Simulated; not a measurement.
# Fe2C2O6, r2SCAN: a self-consistent calculation at fixed positions

Program: an electronic-structure code (development build), plane waves with its own PAW datasets. The cell matches entry 9015997 of the Crystallography Open Database, at 0.975 times its volume per atom.

## Input

Lengths are in Å, energies in eV and positions fractional. Keys for the starting density, mixing and convergence are left out.

```yaml
crystal:
  lattice:
    - [2.1651222, 1.25002961, 4.21092718]
    - [-2.1651222, 1.25002961, 4.21092718]
    - [0.0, -2.50006914, 4.21092718]
  atoms:
    - { symbol: Fe, position: [0.0, 0.0, 0.0] }
    - { symbol: Fe, position: [0.5, 0.5, 0.5] }
    - { symbol: C, position: [0.25, 0.25, 0.25] }
    - { symbol: C, position: [0.75, 0.75, 0.75] }
    - { symbol: O, position: [0.5385, 0.9615, 0.25] }
    - { symbol: O, position: [0.25, 0.5385, 0.9615] }
    - { symbol: O, position: [0.9615, 0.25, 0.5385] }
    - { symbol: O, position: [0.4615, 0.0385, 0.75] }
    - { symbol: O, position: [0.75, 0.4615, 0.0385] }
    - { symbol: O, position: [0.0385, 0.75, 0.4615] }
kpoints:
  mp_grid: { grid: [5, 5, 5], shift: [0.0, 0.0, 0.0] }
magnetization:
  spin_polarized: false
scf:
  occupations: { method: fermi_dirac }
  lower_state_search: "off"
hamiltonian:
  pseudopotentials: { kind: paw }
  xc: r2scan
basis:
  ecutwfc: 500
```

## Result

- Free energy: -12881.3925 eV per cell, -1288.1393 eV per atom (its zero depends on the PAW datasets)
- Energy extrapolated to zero smearing: -12881.3923 eV per cell
- Valence electrons: 76
- k-points at the start of the run: 19
- Spin: not polarised

Electrons near each atom are the smooth valence density's integral over a sphere (radii in Å: Fe 1.40, C 1.06, O 0.95). The spheres may overlap, only waves up to 11 Å⁻¹ are summed, and the values aren't ionic charges.

| Atom | Electrons |
|---|---|
| Fe 1 | 17.53 |
| Fe 2 | 17.53 |
| C 3 | 6.46 |
| C 4 | 6.46 |
| O 5 | 6.20 |
| O 6 | 6.20 |
| O 7 | 6.20 |
| O 8 | 6.20 |
| O 9 | 6.20 |
| O 10 | 6.20 |

Long-wave Fourier components of the smooth valence density, as its integral over the cell times exp(-iG·r), in electrons:

| h k l | d, Å | Re | Im |
|---|---|---|---|
| 1 0 1 | 3.225 | 14.6 | 0.00 |
| 1 1 0 | 3.225 | 14.6 | 0.00 |
| 0 1 1 | 3.225 | 14.6 | 0.00 |
| 1 1 2 | 2.416 | 26.9 | 0.00 |
| 1 2 1 | 2.416 | 26.9 | 0.00 |
| 2 1 1 | 2.416 | 26.9 | 0.00 |
| 0 1 -1 | 2.165 | 11.6 | 0.00 |
| 1 0 -1 | 2.165 | 11.6 | 0.00 |
| 1 -1 0 | 2.165 | 11.6 | 0.00 |
| 2 2 2 | 2.106 | -4.28 | 0.00 |
| 2 0 1 | 1.925 | -14.0 | 0.00 |
| 0 2 1 | 1.925 | 14.0 | 0.00 |
| 1 0 2 | 1.925 | 14.0 | 0.00 |
| 1 2 0 | 1.925 | -14.0 | 0.00 |

This state isn't known to be the ground state.
